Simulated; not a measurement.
# YPd2Ge2, a composed functional: a self-consistent calculation at fixed positions

Program: an electronic-structure code (development build), plane waves with its own PAW datasets. The cell is a known structure type with other elements put in, at an estimated volume. It was generated, and needn't be a real material.

## Input

Lengths are in Å, energies in eV and positions fractional. Keys for the starting density, mixing and convergence are left out.

```yaml
crystal:
  lattice:
    - [0.0, 4.29847237, 0.0]
    - [4.29847237, 0.0, 0.0]
    - [2.14923568, 2.14923568, -5.00403153]
  atoms:
    - { symbol: "Y", position: [0.0, 0.0, 0.0] }
    - { symbol: Pd, position: [0.75, 0.25, 0.5], spin: 1.0 }
    - { symbol: Pd, position: [0.25, 0.75, 0.5], spin: 1.0 }
    - { symbol: Ge, position: [0.371, 0.371, 0.258] }
    - { symbol: Ge, position: [0.629, 0.629, 0.742] }
kpoints:
  mp_grid: { grid: [3, 3, 2], shift: [0, 0, 0] }
magnetization:
  spin_polarized: true
scf:
  occupations: { method: fermi_dirac }
hamiltonian:
  pseudopotentials: { kind: paw }
  xc: { exchange: pbesol, correlation: pbesol, exx: { coeff: 0.303 } }
basis:
  ecutwfc: 420
```

## Result

The hybrid ran on the mesh above. Its free energy and density were then corrected to a 5×5×4 mesh, by adding the change that a PBEsol run showed between the two meshes.

- Free energy: -26222.0287 eV per cell, -5244.4057 eV per atom (its zero depends on the PAW datasets)
- Valence electrons: 75
- k-points at the start of the run: 8
- Spin: collinear
- Total spin moment of the cell: about 0.2 μB

Electrons near each atom are the smooth valence density's integral over a sphere (radii in Å: Y 1.40, Pd 1.40, Ge 1.40). The spheres may overlap, only waves up to 11 Å⁻¹ are summed, and the values aren't ionic charges. The spin moments are the program's own, from other spheres that don't overlap.

| Atom | Electrons | Spin moment, μB |
|---|---|---|
| Y 1 | 8.65 | 0.05 |
| Pd 2 | 17.63 | 0.03 |
| Pd 3 | 17.63 | 0.03 |
| Ge 4 | 13.24 | 0.01 |
| Ge 5 | 13.24 | 0.01 |

Long-wave Fourier components of the smooth valence density, as its integral over the cell times exp(-iG·r), in electrons:

| h k l | d, Å | Re | Im |
|---|---|---|---|
| 0 0 1 | 5.004 | -23.8 | 0.00 |
| 1 0 1 | 3.950 | -8.51 | 0.00 |
| 0 1 0 | 3.950 | -8.51 | 0.00 |
| 0 1 1 | 3.950 | -8.51 | 0.00 |
| 1 0 0 | 3.950 | -8.51 | 0.00 |
| 1 1 1 | 3.039 | 1.02 | 0.00 |
| 1 -1 0 | 3.039 | 1.00 | 0.00 |
| 1 0 2 | 2.635 | 17.9 | 0.00 |
| 0 1 2 | 2.635 | 17.9 | 0.00 |
| 0 1 -1 | 2.635 | 17.9 | 0.00 |
| 1 0 -1 | 2.635 | 17.9 | 0.00 |
| 1 1 2 | 2.598 | 23.9 | 0.00 |
| 1 1 0 | 2.598 | 24.0 | 0.00 |
| 1 -1 1 | 2.598 | 23.9 | 0.00 |

This state isn't known to be the ground state.
